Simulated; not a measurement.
# Se8La4Cu4, PBE: a self-consistent calculation at fixed positions

Program: an electronic-structure code (development build), plane waves with its own PAW datasets. The cell is a slab in vacuum. It was generated, and needn't be a real material.

## Input

Lengths are in Å, energies in eV and positions fractional. Keys for the starting density, mixing and convergence are left out.

```yaml
crystal:
  lattice:
    - [7.129703, 0.0, 0.0]
    - [-0.43412, 6.910099, 0.0]
    - [0.0, 0.0, 15.829342]
  atoms:
    - { symbol: Se, position: [0.982271, 0.539257, 0.313223] }
    - { symbol: Se, position: [0.506859, 0.449351, 0.066965] }
    - { symbol: Se, position: [0.998703, 0.393587, 0.046188] }
    - { symbol: Se, position: [0.488888, 0.535941, 0.267667] }
    - { symbol: La, position: [0.245681, 0.260241, 0.208026] }
    - { symbol: La, position: [0.312553, 0.694279, 0.454176] }
    - { symbol: La, position: [0.829589, 0.665734, 0.152143] }
    - { symbol: La, position: [0.730568, 0.274194, 0.403616] }
    - { symbol: Se, position: [0.285778, 0.110917, 0.356077] }
    - { symbol: Se, position: [0.216863, 0.930743, 0.130331] }
    - { symbol: Se, position: [0.764082, 0.873559, 0.009063] }
    - { symbol: Se, position: [0.775782, 0.079896, 0.238194] }
    - { symbol: Cu, position: [0.038221, 0.035693, 0.013743] }
    - { symbol: Cu, position: [0.459202, 0.861435, 0.257021] }
    - { symbol: Cu, position: [0.96486, 0.878494, 0.348736] }
    - { symbol: Cu, position: [0.538857, 0.057107, 0.105111] }
kpoints:
  mp_grid: { grid: [3, 3, 1], shift: [0.5, 0.0, 0.0] }
magnetization:
  spin_polarized: false
scf:
  occupations: { method: fermi_dirac }
  lower_state_search: "off"
hamiltonian:
  pseudopotentials: { kind: paw }
  xc: pbe
basis:
  ecutwfc: 420
```

## Result

- Free energy: -95261.8134 eV per cell, -5953.8633 eV per atom (its zero depends on the PAW datasets)
- Energy extrapolated to zero smearing: -95261.5908 eV per cell
- Valence electrons: 248
- k-points at the start of the run: 5
- Spin: not polarised

Electrons near each atom are the smooth valence density's integral over a sphere (radii in Å: Se 1.40, La 1.40, Cu 1.40). The spheres may overlap, only waves up to 11 Å⁻¹ are summed, and the values aren't ionic charges.

| Atom | Electrons |
|---|---|
| Se 1 | 15.12 |
| Se 2 | 14.81 |
| Se 3 | 14.88 |
| Se 4 | 15.17 |
| La 5 | 8.49 |
| La 6 | 8.09 |
| La 7 | 8.27 |
| La 8 | 8.11 |
| Se 9 | 15.08 |
| Se 10 | 15.23 |
| Se 11 | 15.14 |
| Se 12 | 14.99 |
| Cu 13 | 18.53 |
| Cu 14 | 18.45 |
| Cu 15 | 18.28 |
| Cu 16 | 18.31 |

Long-wave Fourier components of the smooth valence density, as its integral over the cell times exp(-iG·r), in electrons:

| h k l | d, Å | Re | Im |
|---|---|---|---|
| 0 0 1 | 15.829 | 51.9 | -157 |
| 0 0 2 | 7.915 | -8.99 | -11.0 |
| 1 0 0 | 7.116 | 3.62 | 0.99 |
| 0 1 0 | 6.910 | 43.1 | 7.54 |
| 1 0 1 | 6.490 | -1.72 | 25.5 |
| 1 0 -1 | 6.490 | 7.12 | 3.61 |
| 0 1 1 | 6.333 | 27.6 | -33.7 |
| 0 1 -1 | 6.333 | 12.5 | 13.6 |
| 1 0 2 | 5.292 | 27.5 | 31.0 |
| 1 0 -2 | 5.292 | 23.0 | -18.9 |
| 0 0 3 | 5.276 | 56.5 | -27.0 |
| 0 1 2 | 5.205 | -6.50 | -18.2 |
| 0 1 -2 | 5.205 | 13.7 | -5.47 |
| 1 -1 0 | 5.120 | 11.5 | -5.27 |

This state isn't known to be the ground state.
